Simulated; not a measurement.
# O2Ag2, LDA with spin-orbit coupling: a self-consistent calculation at fixed positions

Program: an electronic-structure code (development build), plane waves with its own PAW datasets. The cell is a known structure type with other elements put in, then strained and with its atoms displaced. It was generated, and needn't be a real material.

## Input

Lengths are in Å, energies in eV and positions fractional. Keys for the starting density, mixing and convergence are left out.

```yaml
crystal:
  lattice:
    - [0.046804, 2.94055, 0.016332]
    - [3.114179, -1.419655, 0.057324]
    - [1.752678, -0.00226, -5.771232]
  atoms:
    - { symbol: O, position: [0.097199, 0.339514, 0.28332] }
    - { symbol: O, position: [0.917061, 0.663464, 0.755023] }
    - { symbol: Ag, position: [0.996223, 0.047832, 0.971422] }
    - { symbol: Ag, position: [0.530307, 0.032204, 0.486388] }
kpoints:
  mp_grid: { grid: [7, 6, 3], shift: [0.0, 0.0, 0.0] }
magnetization:
  noncollinear: true
  spin_orbit: true
scf:
  occupations: { method: fermi_dirac, width: 0.0863 }
hamiltonian:
  pseudopotentials: { kind: paw_fr }
  xc: lda
basis:
  ecutwfc: 420
```

## Result

- Free energy: -16025.6246 eV per cell, -4006.4061 eV per atom (its zero depends on the PAW datasets)
- Energy extrapolated to zero smearing: -16025.6062 eV per cell
- Valence electrons: 50
- k-points at the start of the run: 64
- Spin: spinor wavefunctions, with every site's spin moment under 0.01 μB

Electrons near each atom are the smooth valence density's integral over a sphere (radii in Å: O 0.95, Ag 1.40). The spheres may overlap, only waves up to 11 Å⁻¹ are summed, and the values aren't ionic charges.

| Atom | Electrons |
|---|---|
| O 1 | 5.57 |
| O 2 | 5.50 |
| Ag 3 | 18.04 |
| Ag 4 | 18.42 |

Long-wave Fourier components of the smooth valence density, as its integral over the cell times exp(-iG·r), in electrons:

| h k l | d, Å | Re | Im |
|---|---|---|---|
| 0 0 1 | 5.806 | -1.13 | 1.69 |
| 0 1 1 | 3.037 | -6.86 | 0.84 |
| 0 1 0 | 3.020 | 19.7 | -6.19 |
| 0 0 2 | 2.903 | 15.3 | 8.41 |
| 1 0 0 | 2.679 | 6.97 | 2.12 |
| 1 -1 0 | 2.609 | -0.47 | 3.45 |
| 1 0 1 | 2.542 | 17.0 | 1.80 |
| 1 -1 -1 | 2.500 | 13.9 | 0.12 |
| 0 1 2 | 2.450 | 26.0 | -0.93 |
| 0 1 -1 | 2.424 | 5.82 | -1.13 |
| 1 0 -1 | 2.336 | 23.0 | -4.04 |
| 1 -1 1 | 2.275 | 25.1 | 4.64 |
| 1 0 2 | 2.087 | -4.95 | 4.78 |
| 1 -1 -2 | 2.075 | 1.14 | 1.27 |

This state isn't known to be the ground state.
